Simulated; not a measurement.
# Gd4Rh4, PBE: a self-consistent calculation at fixed positions

Program: an electronic-structure code (development build), plane waves with its own PAW datasets. The cell is disordered. It was generated, and needn't be a real material.

## Input

Lengths are in Å, energies in eV and positions fractional. Keys for the starting density, mixing and convergence are left out.

```yaml
crystal:
  lattice:
    - [6.40745, -0.390199, 0.365381]
    - [-0.516867, 4.679516, -0.329545]
    - [-0.427542, -0.414924, 5.722661]
  atoms:
    - { symbol: Gd, position: [0.122328, 0.169691, 0.176683] }
    - { symbol: Gd, position: [0.907448, 0.053643, 0.680395] }
    - { symbol: Gd, position: [0.271444, 0.555548, 0.698778] }
    - { symbol: Gd, position: [0.821395, 0.609962, 0.228449] }
    - { symbol: Rh, position: [0.503616, 0.234347, 0.961671] }
    - { symbol: Rh, position: [0.35505, 0.721045, 0.173906] }
    - { symbol: Rh, position: [0.69236, 0.507406, 0.670485] }
    - { symbol: Rh, position: [0.446232, 0.060704, 0.536146] }
kpoints:
  mp_grid: { grid: [3, 4, 3], shift: [0.0, 0.5, 0.5] }
magnetization:
  spin_polarized: false
scf:
  occupations: { method: fermi_dirac }
  lower_state_search: "off"
hamiltonian:
  pseudopotentials: { kind: paw }
  xc: pbe
basis:
  ecutwfc: 420
```

## Result

- Free energy: -62913.4683 eV per cell, -7864.1835 eV per atom (its zero depends on the PAW datasets)
- Energy extrapolated to zero smearing: -62912.0305 eV per cell
- Valence electrons: 140
- k-points at the start of the run: 18
- Spin: not polarised

Electrons near each atom are the smooth valence density's integral over a sphere (radii in Å: Gd 1.40, Rh 1.40). The spheres may overlap, only waves up to 11 Å⁻¹ are summed, and the values aren't ionic charges.

| Atom | Electrons |
|---|---|
| Gd 1 | 16.16 |
| Gd 2 | 16.09 |
| Gd 3 | 16.10 |
| Gd 4 | 16.01 |
| Rh 5 | 16.40 |
| Rh 6 | 16.32 |
| Rh 7 | 16.50 |
| Rh 8 | 16.46 |

Long-wave Fourier components of the smooth valence density, as its integral over the cell times exp(-iG·r), in electrons:

| h k l | d, Å | Re | Im |
|---|---|---|---|
| 1 0 0 | 6.328 | -15.5 | -6.21 |
| 0 0 1 | 5.699 | -2.75 | 6.25 |
| 0 1 0 | 4.604 | -6.13 | -7.82 |
| 1 0 -1 | 4.315 | 8.70 | 1.17 |
| 1 0 1 | 4.159 | -11.2 | -16.4 |
| 1 -1 0 | 4.082 | 5.77 | -9.67 |
| 0 1 -1 | 3.849 | -17.6 | -3.14 |
| 1 -1 1 | 3.483 | -1.01 | -2.00 |
| 1 1 0 | 3.445 | 4.56 | -7.41 |
| 0 1 1 | 3.363 | 6.67 | -7.43 |
| 1 -1 -1 | 3.175 | 9.38 | -2.05 |
| 2 0 0 | 3.164 | -4.19 | 20.6 |
| 1 1 -1 | 3.123 | 27.5 | -14.7 |
| 2 -1 0 | 2.853 | 53.6 | 31.0 |

This state isn't known to be the ground state.
